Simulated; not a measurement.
# In2P3, a composed functional: a self-consistent calculation at fixed positions

Program: an electronic-structure code (development build), plane waves with its own PAW datasets. The system is an isolated atom, molecule or cluster in a periodic box.

## Input

Lengths are in Å, energies in eV and positions fractional. Keys for the starting density, mixing and convergence are left out.

```yaml
crystal:
  lattice:
    - [13.664494, 0.0, 0.0]
    - [0.0, 13.664494, 0.0]
    - [0.0, 0.0, 13.664494]
  atoms:
    - { symbol: In, position: [0.5, 0.5, 0.5] }
    - { symbol: In, position: [0.500014467, 0.500025057, 0.695167181] }
    - { symbol: P, position: [0.5, 0.667078781, 0.419911726] }
    - { symbol: P, position: [0.644665577, 0.416510723, 0.419911726] }
    - { symbol: P, position: [0.355334423, 0.416510723, 0.419911726] }
kpoints:
  mp_grid: { grid: [1, 1, 1], shift: [0.0, 0.0, 0.0] }
magnetization:
  spin_polarized: false
scf:
  occupations: { method: fermi_dirac }
  lower_state_search: "off"
hamiltonian:
  pseudopotentials: { kind: paw }
  xc:
    exchange: { pbe: { weight: 1.0, kappa: 1.103, mu: 0.1146 } }
    correlation: lda
basis:
  ecutwfc: 420
```

## Result

- Free energy: -13377.3942 eV per cell, -2675.4788 eV per atom (its zero depends on the PAW datasets)
- Energy extrapolated to zero smearing: -13377.2119 eV per cell
- Valence electrons: 41
- k-points at the start of the run: 1
- Spin: not polarised

Electrons near each atom are the smooth valence density's integral over a sphere (radii in Å: In 1.40, P 1.39). The spheres may overlap, only waves up to 11 Å⁻¹ are summed, and the values aren't ionic charges.

| Atom | Electrons |
|---|---|
| In 1 | 11.66 |
| In 2 | 11.29 |
| P 3 | 3.92 |
| P 4 | 3.92 |
| P 5 | 3.92 |

Long-wave Fourier components of the smooth valence density, as its integral over the cell times exp(-iG·r), in electrons:

| h k l | d, Å | Re | Im |
|---|---|---|---|
| 0 0 1 | 13.665 | -29.5 | 4.48 |
| 0 1 0 | 13.665 | -35.6 | -0.65 |
| 1 0 0 | 13.665 | -35.6 | 0.00 |
| 0 1 1 | 9.662 | 24.9 | -5.70 |
| 0 1 -1 | 9.662 | 25.4 | 6.77 |
| 1 0 1 | 9.662 | 25.2 | -6.24 |
| 1 0 -1 | 9.662 | 25.2 | 6.24 |
| 1 1 0 | 9.662 | 31.2 | -1.15 |
| 1 -1 0 | 9.662 | 31.2 | 1.15 |
| 1 1 1 | 7.889 | -22.2 | 8.54 |
| 1 1 -1 | 7.889 | -21.1 | -6.63 |
| 1 -1 1 | 7.889 | -21.1 | 6.63 |
| 1 -1 -1 | 7.889 | -22.2 | -8.54 |
| 0 0 2 | 6.832 | 9.50 | 3.26 |

This state isn't known to be the ground state.
